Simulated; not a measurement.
# O2LiCr, LDA: a self-consistent calculation at fixed positions

Program: an electronic-structure code (development build), plane waves with its own PAW datasets. The cell is strained, with displaced atoms. It was generated, and needn't be a real material.

## Input

Lengths are in Å, energies in eV and positions fractional. Keys for the starting density, mixing and convergence are left out.

```yaml
crystal:
  lattice:
    - [2.927649, -0.000163, -0.022796]
    - [-1.463966, 2.567832, 0.06383]
    - [-0.037705, -1.611439, 4.824251]
  atoms:
    - { symbol: O, position: [0.164441, 0.443147, 0.704684] }
    - { symbol: O, position: [0.72481, 0.492816, 0.248118] }
    - { symbol: Li, position: [0.039309, 0.948559, 0.996976] }
    - { symbol: Cr, position: [0.493694, 0.064308, 0.49659] }
kpoints:
  mp_grid: { grid: [7, 7, 4], shift: [0.0, 0.0, 0.0] }
magnetization:
  spin_polarized: true
scf:
  occupations: { method: fermi_dirac }
hamiltonian:
  pseudopotentials: { kind: paw }
  xc: lda
basis:
  ecutwfc: 420
```

## Result

- Free energy: -4637.8304 eV per cell, -1159.4576 eV per atom (its zero depends on the PAW datasets)
- Energy extrapolated to zero smearing: -4637.8283 eV per cell
- Valence electrons: 29
- k-points at the start of the run: 99
- Spin: collinear
- Total spin moment of the cell: about 3.0 μB

Electrons near each atom are the smooth valence density's integral over a sphere (radii in Å: O 0.95, Li 1.40, Cr 1.40). The spheres may overlap, only waves up to 11 Å⁻¹ are summed, and the values aren't ionic charges. The spin moments are the program's own, from other spheres that don't overlap.

| Atom | Electrons | Spin moment, μB |
|---|---|---|
| O 1 | 5.73 | 0.04 |
| O 2 | 5.68 | 0.05 |
| Li 3 | 3.44 | 0.00 |
| Cr 4 | 14.21 | 2.23 |

Long-wave Fourier components of the smooth valence density, as the integral over the cell of the density times exp(-iG·r), in electrons:

| h k l | d, Å | Re | Im |
|---|---|---|---|
| 0 0 1 | 4.856 | -10.7 | -0.46 |
| 1 -1 0 | 2.519 | -6.27 | -4.51 |
| 0 1 -1 | 2.510 | -6.00 | 3.89 |
| 1 0 0 | 2.508 | -5.16 | -0.26 |
| 0 1 0 | 2.452 | 1.57 | -4.17 |
| 0 0 2 | 2.428 | 2.71 | -1.75 |
| 1 0 -1 | 2.396 | 2.21 | -1.80 |
| 1 -1 1 | 2.376 | 1.44 | 0.52 |
| 1 -1 -1 | 2.119 | 14.2 | 2.03 |
| 1 0 1 | 2.092 | 13.7 | 2.96 |
| 0 1 -2 | 2.058 | 13.8 | -3.11 |
| 0 1 1 | 1.966 | -3.07 | 3.53 |
| 1 0 -2 | 1.909 | -4.48 | -0.35 |
| 1 -1 2 | 1.884 | -2.75 | -2.97 |

This state isn't known to be the ground state.
